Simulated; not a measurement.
# Cl4Cs4Hg, PBE: a self-consistent calculation at fixed positions

Program: an electronic-structure code (development build), plane waves with its own PAW datasets. The system is an isolated atom, molecule or cluster in a periodic box.

## Input

Lengths are in Å, energies in eV and positions fractional. Keys for the starting density, mixing and convergence are left out.

```yaml
crystal:
  lattice:
    - [15.55034, 0.0, 0.0]
    - [0.0, 15.55034, 0.0]
    - [0.0, 0.0, 15.55034]
  atoms:
    - { symbol: Cl, position: [0.5, 0.5, 0.5] }
    - { symbol: Cs, position: [0.379293335, 0.384243857, 0.613066693] }
    - { symbol: Cs, position: [0.473259488, 0.384700129, 0.336160585] }
    - { symbol: Cs, position: [0.634828022, 0.612836003, 0.391488987] }
    - { symbol: Cl, position: [0.500085244, 0.265476321, 0.498734533] }
    - { symbol: Cs, position: [0.548322189, 0.612379732, 0.664785764] }
    - { symbol: Cl, position: [0.500085244, 0.72174807, 0.498734533] }
    - { symbol: Hg, position: [0.400019442, 0.612060341, 0.466674211] }
    - { symbol: Cl, position: [0.60808751, 0.728135874, 0.227649571] }
kpoints:
  mp_grid: { grid: [1, 1, 1], shift: [0.0, 0.0, 0.0] }
magnetization:
  spin_polarized: false
scf:
  occupations: { method: fermi_dirac, width: 0.0549 }
  lower_state_search: "off"
hamiltonian:
  pseudopotentials: { kind: paw }
  xc: pbe
basis:
  ecutwfc: 420
```

## Result

- Free energy: -40823.3806 eV per cell, -4535.9312 eV per atom (its zero depends on the PAW datasets)
- Energy extrapolated to zero smearing: -40823.3806 eV per cell
- Valence electrons: 84
- k-points at the start of the run: 1
- Spin: not polarised

Electrons near each atom are the smooth valence density's integral over a sphere (radii in Å: Cl 1.28, Cs 1.40, Hg 1.40). The spheres may overlap, only waves up to 11 Å⁻¹ are summed, and the values aren't ionic charges.

| Atom | Electrons |
|---|---|
| Cl 1 | 6.35 |
| Cs 2 | 6.68 |
| Cs 3 | 6.69 |
| Cs 4 | 6.70 |
| Cl 5 | 6.19 |
| Cs 6 | 6.68 |
| Cl 7 | 6.29 |
| Hg 8 | 18.72 |
| Cl 9 | 6.16 |

Long-wave Fourier components of the smooth valence density, as its integral over the cell times exp(-iG·r), in electrons:

| h k l | d, Å | Re | Im |
|---|---|---|---|
| 0 0 1 | 15.550 | -60.8 | -11.5 |
| 0 1 0 | 15.550 | -49.7 | 19.8 |
| 1 0 0 | 15.550 | -70.4 | -5.44 |
| 0 1 1 | 10.996 | 45.9 | -6.96 |
| 0 1 -1 | 10.996 | 30.7 | -14.8 |
| 1 0 1 | 10.996 | 57.8 | 19.6 |
| 1 0 -1 | 10.996 | 45.5 | 2.19 |
| 1 1 0 | 10.996 | 34.3 | -7.83 |
| 1 -1 0 | 10.996 | 47.8 | 21.7 |
| 1 1 1 | 8.978 | -38.2 | -0.05 |
| 1 1 -1 | 8.978 | -27.4 | 1.10 |
| 1 -1 1 | 8.978 | -28.4 | -21.4 |
| 1 -1 -1 | 8.978 | -32.4 | -10.6 |
| 0 0 2 | 7.775 | 26.4 | 5.78 |

This state isn't known to be the ground state.
